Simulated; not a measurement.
# Cl2S2Ti2, PBEsol with spin-orbit coupling: a self-consistent calculation at fixed positions

Program: an electronic-structure code (development build), plane waves with its own PAW datasets. The cell is a known structure type with other elements put in, at an estimated volume. It was generated, and needn't be a real material.

## Input

Lengths are in Å, energies in eV and positions fractional. Keys for the starting density, mixing and convergence are left out.

```yaml
crystal:
  lattice:
    - [1.91186309, 3.3114424, 0.0]
    - [-1.91186309, 3.3114424, 0.0]
    - [0.0, -2.2076276, 9.78664452]
  atoms:
    - { symbol: Cl, position: [0.3868, 0.3868, 0.1604] }
    - { symbol: Cl, position: [0.6132, 0.6132, 0.8396] }
    - { symbol: S, position: [0.2039, 0.2039, 0.6117] }
    - { symbol: S, position: [0.7961, 0.7961, 0.3883] }
    - { symbol: Ti, position: [0.1194, 0.1194, 0.3582], spin: 1, spin_axis: [0.5, 0.86603, 0.0] }
    - { symbol: Ti, position: [0.8806, 0.8806, 0.6418], spin: 1, spin_axis: [0.5, 0.86603, 0.0] }
kpoints:
  mp_grid: { grid: [6, 6, 2], shift: [0.5, 0.5, 0.5] }
magnetization:
  noncollinear: true
  spin_orbit: true
scf:
  occupations: { method: gaussian, width: 0.0417 }
hamiltonian:
  pseudopotentials: { kind: paw_fr }
  xc: pbesol
basis:
  ecutwfc: 420
```

## Result

- Free energy: -8845.8143 eV per cell, -1474.3024 eV per atom (its zero depends on the PAW datasets)
- Energy extrapolated to zero smearing: -8845.8129 eV per cell
- Valence electrons: 50
- k-points at the start of the run: 36
- Spin: spinor wavefunctions
- Total spin moment of the cell: about (0.1, 0.2, 0.0) μB

Electrons near each atom are the smooth valence density's integral over a sphere (radii in Å: Cl 1.28, S 1.32, Ti 1.40). The spheres may overlap, only waves up to 11 Å⁻¹ are summed, and the values aren't ionic charges. The spin moments are the program's own, under a smooth weight round each atom that overlaps its neighbours', so an atom can show some of a neighbour's spin and they needn't add up to the total.

| Atom | Electrons | Spin moment (x, y, z), μB |
|---|---|---|
| Cl 1 | 6.08 | 0.00, 0.00, 0.00 |
| Cl 2 | 6.08 | 0.00, 0.00, 0.00 |
| S 3 | 5.78 | 0.00, 0.01, 0.00 |
| S 4 | 5.78 | 0.00, 0.01, 0.00 |
| Ti 5 | 11.30 | 0.04, 0.07, 0.00 |
| Ti 6 | 11.30 | 0.04, 0.07, 0.00 |

Long-wave Fourier components of the smooth valence density, as its integral over the cell times exp(-iG·r), in electrons:

| h k l | d, Å | Re | Im |
|---|---|---|---|
| 0 0 1 | 9.787 | -15.5 | 0.00 |
| 0 0 2 | 4.893 | -7.06 | 0.00 |
| 0 1 0 | 3.291 | 7.14 | 0.00 |
| 1 0 0 | 3.291 | 7.14 | 0.00 |
| 1 1 -1 | 3.291 | 7.14 | 0.00 |
| 0 0 3 | 3.262 | 9.10 | 0.00 |
| 0 1 -1 | 3.230 | -2.81 | 0.00 |
| 1 0 -1 | 3.230 | -2.81 | 0.00 |
| 1 1 0 | 3.230 | -2.81 | 0.00 |
| 0 1 1 | 3.018 | -19.0 | 0.00 |
| 1 0 1 | 3.018 | -19.0 | 0.00 |
| 1 1 -2 | 3.018 | -19.0 | 0.00 |
| 0 1 -2 | 2.884 | -0.53 | 0.00 |
| 1 0 -2 | 2.884 | -0.53 | 0.00 |

This state isn't known to be the ground state.
